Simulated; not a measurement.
# S6Ta, PBE: a self-consistent calculation at fixed positions

Program: an electronic-structure code (development build), plane waves with its own PAW datasets. The system is an isolated atom, molecule or cluster in a periodic box.

## Input

Lengths are in Å, energies in eV and positions fractional. Keys for the starting density, mixing and convergence are left out.

```yaml
crystal:
  lattice:
    - [12.314383, 0.0, 0.0]
    - [0.0, 12.297146, 0.0]
    - [0.0, 0.0, 12.847227]
  atoms:
    - { symbol: S, position: [0.62823923, 0.652165051, 0.44398473], spin: 0.1429 }
    - { symbol: S, position: [0.666631898, 0.397114417, 0.418529179], spin: 0.1429 }
    - { symbol: Ta, position: [0.507091973, 0.486527518, 0.50775648], spin: 0.1429 }
    - { symbol: S, position: [0.437977761, 0.462512408, 0.323127327], spin: 0.1429 }
    - { symbol: S, position: [0.532857697, 0.60201493, 0.676872673], spin: 0.1429 }
    - { symbol: S, position: [0.562417159, 0.347834949, 0.645540371], spin: 0.1429 }
    - { symbol: S, position: [0.333368102, 0.415209781, 0.565752308], spin: 0.1429 }
kpoints:
  mp_grid: { grid: [1, 1, 1], shift: [0.0, 0.0, 0.0] }
magnetization:
  spin_polarized: true
scf:
  occupations: { method: fermi_dirac }
hamiltonian:
  pseudopotentials: { kind: paw }
  xc: pbe
basis:
  ecutwfc: 420
```

## Result

- Free energy: -15339.3272 eV per cell, -2191.3325 eV per atom (its zero depends on the PAW datasets)
- Energy extrapolated to zero smearing: -15339.2149 eV per cell
- Valence electrons: 49
- k-points at the start of the run: 1
- Spin: collinear
- Total spin moment of the cell: about 0.8 μB

Electrons near each atom are the smooth valence density's integral over a sphere (radii in Å: S 1.32, Ta 1.40). The spheres may overlap, only waves up to 11 Å⁻¹ are summed, and the values aren't ionic charges. The spin moments are the program's own, from other spheres that don't overlap.

| Atom | Electrons | Spin moment, μB |
|---|---|---|
| S 1 | 4.88 | 0.74 |
| S 2 | 4.94 | 0.65 |
| Ta 3 | 10.95 | -0.03 |
| S 4 | 4.94 | 0.74 |
| S 5 | 4.89 | -0.72 |
| S 6 | 4.92 | -0.69 |
| S 7 | 5.02 | -0.11 |

Long-wave Fourier components of the smooth valence density, as its integral over the cell times exp(-iG·r), in electrons:

| h k l | d, Å | Re | Im |
|---|---|---|---|
| 0 0 1 | 12.847 | -36.5 | 2.64 |
| 1 0 0 | 12.314 | -38.0 | 5.83 |
| 0 1 0 | 12.297 | -38.4 | -5.32 |
| 1 0 1 | 8.890 | 28.8 | -8.09 |
| 1 0 -1 | 8.890 | 26.7 | -1.57 |
| 0 1 1 | 8.883 | 29.4 | 3.17 |
| 0 1 -1 | 8.883 | 28.3 | 4.94 |
| 1 1 0 | 8.701 | 28.1 | 0.49 |
| 1 -1 0 | 8.701 | 32.4 | -5.61 |
| 1 1 1 | 7.205 | -21.2 | 1.28 |
| 1 1 -1 | 7.205 | -19.5 | -1.27 |
| 1 -1 1 | 7.205 | -24.9 | 6.06 |
| 1 -1 -1 | 7.205 | -24.0 | 3.20 |
| 0 0 2 | 6.424 | 13.2 | -2.04 |

This state isn't known to be the ground state.
